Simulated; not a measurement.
# BaMg2Li2Si2, r2SCAN: a self-consistent calculation at fixed positions

Program: an electronic-structure code (development build), plane waves with its own PAW datasets. The cell matches entry 8101152 of the Crystallography Open Database, at 0.980 times its volume per atom.

## Input

Lengths are in Å, energies in eV and positions fractional. Keys for the starting density, mixing and convergence are left out.

```yaml
crystal:
  lattice:
    - [2.273888, 3.938486, 0.0]
    - [-2.273888, 3.938486, 0.0]
    - [-2.273888, 1.312825, 8.626669]
  atoms:
    - { symbol: Ba, position: [0.0, 0.0, 0.0] }
    - { symbol: Mg, position: [0.86439, 0.27122, 0.59317] }
    - { symbol: Mg, position: [0.13561, 0.72878, 0.40683] }
    - { symbol: Li, position: [0.42941, 0.14118, 0.28823] }
    - { symbol: Li, position: [0.57059, 0.85882, 0.71177] }
    - { symbol: Si, position: [0.7579, 0.4842, 0.2737] }
    - { symbol: Si, position: [0.2421, 0.5158, 0.7263] }
kpoints:
  mp_grid: { grid: [5, 5, 2], shift: [0.0, 0.5, 0.0] }
magnetization:
  spin_polarized: false
scf:
  occupations: { method: fermi_dirac }
  lower_state_search: "off"
hamiltonian:
  pseudopotentials: { kind: paw }
  xc: r2scan
basis:
  ecutwfc: 500
```

## Result

- Free energy: -11508.2560 eV per cell, -1644.0366 eV per atom (its zero depends on the PAW datasets)
- Energy extrapolated to zero smearing: -11508.2464 eV per cell
- Valence electrons: 44
- k-points at the start of the run: 18
- Spin: not polarised

Electrons near each atom are the smooth valence density's integral over a sphere (radii in Å: Ba 1.40, Mg 1.40, Li 1.40, Si 1.40). The spheres may overlap, only waves up to 11 Å⁻¹ are summed, and the values aren't ionic charges.

| Atom | Electrons |
|---|---|
| Ba 1 | 7.35 |
| Mg 2 | 8.95 |
| Mg 3 | 8.95 |
| Li 4 | 2.81 |
| Li 5 | 2.81 |
| Si 6 | 3.24 |
| Si 7 | 3.24 |

Long-wave Fourier components of the smooth valence density, as its integral over the cell times exp(-iG·r), in electrons:

| h k l | d, Å | Re | Im |
|---|---|---|---|
| 0 0 1 | 8.627 | -9.56 | 0.00 |
| 0 0 2 | 4.313 | 3.37 | 0.00 |
| 0 1 1 | 3.894 | 11.8 | 0.00 |
| 1 0 0 | 3.894 | 11.8 | 0.00 |
| 1 1 0 | 3.894 | 11.8 | 0.00 |
| 0 1 0 | 3.768 | 1.58 | 0.00 |
| 1 0 -1 | 3.768 | 1.56 | 0.00 |
| 1 1 1 | 3.768 | 1.56 | 0.00 |
| 0 1 2 | 3.364 | -8.01 | 0.00 |
| 1 0 1 | 3.364 | -8.00 | 0.00 |
| 1 1 -1 | 3.364 | -8.00 | 0.00 |
| 0 1 -1 | 3.134 | 0.28 | 0.00 |
| 1 0 -2 | 3.134 | 0.28 | 0.00 |
| 1 1 2 | 3.134 | 0.28 | 0.00 |

This state isn't known to be the ground state.
